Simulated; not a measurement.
# Fe2Ti2O6, PBE +U: a self-consistent calculation at fixed positions

Program: an electronic-structure code (development build), plane waves with its own PAW datasets. The cell is strained, with displaced atoms. It was generated, and needn't be a real material.

## Input

Lengths are in Å, energies in eV and positions fractional. Keys for the starting density, mixing and convergence are left out.

```yaml
crystal:
  lattice:
    - [5.235628, 0.061894, 0.01412]
    - [-2.564212, 4.543694, -0.04077]
    - [-0.022711, -3.085657, 4.830737]
  atoms:
    - { symbol: Fe, position: [0.374743, 0.70965, 0.054546], spin: 4.0 }
    - { symbol: Fe, position: [0.646619, 0.278764, 0.941366], spin: 4.0 }
    - { symbol: Ti, position: [0.121531, 0.286633, 0.44124], spin: 1.0 }
    - { symbol: Ti, position: [0.87188, 0.697345, 0.555617], spin: 1.0 }
    - { symbol: O, position: [0.561218, 0.514116, 0.725925] }
    - { symbol: O, position: [0.199134, 0.769496, 0.711858] }
    - { symbol: O, position: [0.963383, 0.166074, 0.716694] }
    - { symbol: O, position: [0.452166, 0.504842, 0.273598] }
    - { symbol: O, position: [0.800779, 0.232098, 0.27273] }
    - { symbol: O, position: [0.017733, 0.819183, 0.260663] }
kpoints:
  mp_grid: { grid: [4, 5, 4], shift: [0.0, 0.5, 0.5] }
magnetization:
  spin_polarized: true
scf:
  occupations: { method: fermi_dirac }
hamiltonian:
  pseudopotentials: { kind: paw }
  xc: pbe
  hubbard:
    projectors: all-electron-ortho-atomic
    sites:
      - { species: Fe, l: d, u_eff: 5.31 }
      - { species: Ti, l: d, u_eff: 3.2 }
    double_counting: amf
basis:
  ecutwfc: 420
```

## Result

- Free energy: -17377.9386 eV per cell, -1737.7939 eV per atom (its zero depends on the PAW datasets)
- Energy extrapolated to zero smearing: -17377.9386 eV per cell
- Valence electrons: 92
- k-points at the start of the run: 40
- Spin: collinear, with every site's spin moment under 0.01 μB

Electrons near each atom are the smooth valence density's integral over a sphere (radii in Å: Fe 1.40, Ti 1.40, O 0.95). The spheres may overlap, only waves up to 11 Å⁻¹ are summed, and the values aren't ionic charges.

| Atom | Electrons |
|---|---|
| Fe 1 | 15.02 |
| Fe 2 | 15.03 |
| Ti 3 | 11.99 |
| Ti 4 | 12.19 |
| O 5 | 5.66 |
| O 6 | 5.81 |
| O 7 | 5.71 |
| O 8 | 5.65 |
| O 9 | 5.80 |
| O 10 | 5.69 |

Long-wave Fourier components of the smooth valence density, as its integral over the cell times exp(-iG·r), in electrons:

| h k l | d, Å | Re | Im |
|---|---|---|---|
| 0 0 1 | 4.808 | 2.69 | -0.08 |
| 0 1 -1 | 4.378 | -1.65 | -0.33 |
| 1 0 0 | 4.371 | -0.82 | 2.47 |
| 1 -1 0 | 4.279 | -3.07 | 1.52 |
| 1 0 -1 | 3.877 | -20.8 | 0.89 |
| 1 -1 1 | 3.837 | -11.7 | 0.18 |
| 0 1 0 | 3.836 | -14.4 | 0.40 |
| 0 1 -2 | 2.852 | -26.7 | -0.45 |
| 1 0 1 | 2.832 | -28.4 | 0.76 |
| 1 -1 -1 | 2.797 | -26.5 | 2.09 |
| 1 1 -1 | 2.662 | 22.4 | 0.07 |
| 2 -1 0 | 2.617 | 21.8 | -3.44 |
| 1 -2 1 | 2.608 | 21.2 | -4.16 |
| 1 0 -2 | 2.445 | -0.27 | 0.33 |

This state isn't known to be the ground state.
